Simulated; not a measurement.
# Sn4F10O2, PBE: a self-consistent calculation at fixed positions

Program: an electronic-structure code (development build), plane waves with its own PAW datasets. The cell is a known structure type with other elements put in, at an estimated volume, with no exact symmetry. It was generated, and needn't be a real material.

## Input

Lengths are in Å, energies in eV and positions fractional. Keys for the starting density, mixing and convergence are left out.

```yaml
crystal:
  lattice:
    - [4.4466495, 3.36900705, 0.09539303]
    - [4.42218598, -3.33527387, 0.07108949]
    - [-0.97716836, -3.38259308, -7.60194134]
  atoms:
    - { symbol: Sn, position: [0.688623, 0.028637, 0.664273] }
    - { symbol: Sn, position: [0.295255, 0.966455, 0.326987] }
    - { symbol: Sn, position: [0.991055, 0.505183, 0.49253] }
    - { symbol: Sn, position: [0.498044, 0.489015, 0.995026] }
    - { symbol: F, position: [0.777638, 0.2681, 0.507214] }
    - { symbol: F, position: [0.228301, 0.719384, 0.497238] }
    - { symbol: F, position: [0.155426, 0.381512, 0.760276] }
    - { symbol: F, position: [0.853351, 0.60246, 0.237826] }
    - { symbol: F, position: [0.083658, 0.877053, 0.794565] }
    - { symbol: F, position: [0.329169, 0.705742, 0.204219] }
    - { symbol: F, position: [0.909238, 0.112605, 0.203212] }
    - { symbol: F, position: [0.673862, 0.307107, 0.798752] }
    - { symbol: F, position: [0.661024, 0.795913, 0.851557] }
    - { symbol: F, position: [0.343493, 0.198672, 0.154507] }
    - { symbol: O, position: [0.707578, 0.789834, 0.503772] }
    - { symbol: O, position: [0.303175, 0.186332, 0.498832] }
kpoints:
  mp_grid: { grid: [4, 4, 3], shift: [0.5, 0.5, 0.0] }
magnetization:
  spin_polarized: false
scf:
  occupations: { method: fermi_dirac }
hamiltonian:
  pseudopotentials: { kind: paw }
  xc: pbe
basis:
  ecutwfc: 420
```

## Result

- Free energy: -33317.9622 eV per cell, -2082.3726 eV per atom (its zero depends on the PAW datasets)
- Energy extrapolated to zero smearing: -33317.9622 eV per cell
- Valence electrons: 138
- k-points at the start of the run: 24
- Spin: not polarised

Electrons near each atom are the smooth valence density's integral over a sphere (radii in Å: Sn 1.40, F 0.96, O 0.95). The spheres may overlap, only waves up to 11 Å⁻¹ are summed, and the values aren't ionic charges.

| Atom | Electrons |
|---|---|
| Sn 1 | 12.94 |
| Sn 2 | 13.10 |
| Sn 3 | 12.84 |
| Sn 4 | 11.82 |
| F 5 | 6.78 |
| F 6 | 6.78 |
| F 7 | 6.70 |
| F 8 | 6.73 |
| F 9 | 6.73 |
| F 10 | 6.76 |
| F 11 | 6.76 |
| F 12 | 6.71 |
| F 13 | 6.72 |
| F 14 | 6.74 |
| O 15 | 5.82 |
| O 16 | 5.81 |

Long-wave Fourier components of the smooth valence density, as its integral over the cell times exp(-iG·r), in electrons:

| h k l | d, Å | Re | Im |
|---|---|---|---|
| 0 0 1 | 7.570 | -20.3 | -0.35 |
| 1 0 -1 | 5.195 | 2.15 | 0.79 |
| 0 1 0 | 5.145 | 0.61 | 0.17 |
| 1 0 0 | 4.897 | -2.88 | 0.38 |
| 0 1 1 | 4.888 | -3.32 | -1.70 |
| 1 1 0 | 4.388 | -1.10 | -0.05 |
| 1 1 -1 | 4.060 | 40.2 | 0.95 |
| 1 0 -2 | 3.854 | -12.3 | 0.87 |
| 0 1 -1 | 3.818 | -12.6 | -0.45 |
| 0 0 2 | 3.785 | -5.03 | 0.50 |
| 1 1 1 | 3.579 | -2.59 | 0.50 |
| 0 1 2 | 3.517 | -33.1 | -2.58 |
| 1 0 1 | 3.509 | -33.6 | -1.60 |
| 1 -1 -1 | 3.352 | 41.5 | -1.35 |

This state isn't known to be the ground state.
